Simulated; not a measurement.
# S7KP2InZr, a composed functional: a self-consistent calculation at fixed positions

Program: an electronic-structure code (development build), plane waves with its own PAW datasets. The cell is a crystal's, with a point defect. It was generated, and needn't be a real material.

## Input

Lengths are in Å, energies in eV and positions fractional. Keys for the starting density, mixing and convergence are left out.

```yaml
crystal:
  lattice:
    - [4.585267, 5.219735, 0.040055]
    - [4.753793, -5.36767, 0.090604]
    - [0.950249, 0.015109, -6.333492]
  atoms:
    - { symbol: S, position: [0.712311, 0.621402, 0.297699] }
    - { symbol: S, position: [0.366547, 0.29592, 0.703579] }
    - { symbol: S, position: [0.894419, 0.514058, 0.821623] }
    - { symbol: S, position: [0.48786, 0.105439, 0.172341] }
    - { symbol: K, position: [0.918061, 0.091103, 0.492657] }
    - { symbol: P, position: [0.963857, 0.638948, 0.090977] }
    - { symbol: P, position: [0.350539, 0.04271, 0.926723] }
    - { symbol: In, position: [0.502155, 0.4974, 0.994604] }
    - { symbol: S, position: [0.039196, 0.962747, 0.002443] }
    - { symbol: S, position: [0.180465, 0.533799, 0.26088] }
    - { symbol: S, position: [0.481693, 0.826046, 0.743231] }
    - { symbol: Zr, position: [0.2973, 0.816682, 0.383613] }
kpoints:
  mp_grid: { grid: [3, 3, 3], shift: [0.5, 0.0, 0.5] }
magnetization:
  spin_polarized: false
scf:
  occupations: { method: fermi_dirac }
  lower_state_search: "off"
hamiltonian:
  pseudopotentials: { kind: paw }
  xc:
    exchange: { pbe: { weight: 1.0, kappa: 1.23, mu: 0.1528 } }
    correlation: lyp
basis:
  ecutwfc: 420
```

## Result

- Free energy: -18937.4283 eV per cell, -1578.1190 eV per atom (its zero depends on the PAW datasets)
- Energy extrapolated to zero smearing: -18937.3092 eV per cell
- Valence electrons: 86
- k-points at the start of the run: 14
- Spin: not polarised

Electrons near each atom are the smooth valence density's integral over a sphere (radii in Å: S 1.32, K 1.40, P 1.39, In 1.40, Zr 1.40). The spheres may overlap, only waves up to 11 Å⁻¹ are summed, and the values aren't ionic charges.

| Atom | Electrons |
|---|---|
| S 1 | 5.37 |
| S 2 | 5.27 |
| S 3 | 5.34 |
| S 4 | 5.59 |
| K 5 | 7.79 |
| P 6 | 5.16 |
| P 7 | 5.20 |
| In 8 | 11.40 |
| S 9 | 5.35 |
| S 10 | 5.57 |
| S 11 | 5.29 |
| Zr 12 | 10.07 |

Long-wave Fourier components of the smooth valence density, as its integral over the cell times exp(-iG·r), in electrons:

| h k l | d, Å | Re | Im |
|---|---|---|---|
| 0 1 0 | 7.081 | -3.59 | 9.74 |
| 1 0 0 | 6.855 | -9.85 | -10.5 |
| 0 0 1 | 6.346 | 9.04 | -6.78 |
| 1 -1 0 | 5.292 | 2.00 | -6.84 |
| 0 1 1 | 4.972 | -3.78 | -0.56 |
| 1 0 1 | 4.923 | -11.2 | -1.33 |
| 1 1 0 | 4.626 | 8.22 | -5.91 |
| 0 1 -1 | 4.513 | -19.6 | -1.54 |
| 1 0 -1 | 4.429 | -5.34 | 3.49 |
| 1 -1 1 | 4.082 | 8.34 | -6.83 |
| 1 -1 -1 | 4.046 | 10.4 | -18.5 |
| 1 1 1 | 4.003 | 0.15 | -0.52 |
| 0 2 0 | 3.541 | 13.3 | -5.58 |
| 1 1 -1 | 3.519 | -4.44 | 7.56 |

This state isn't known to be the ground state.
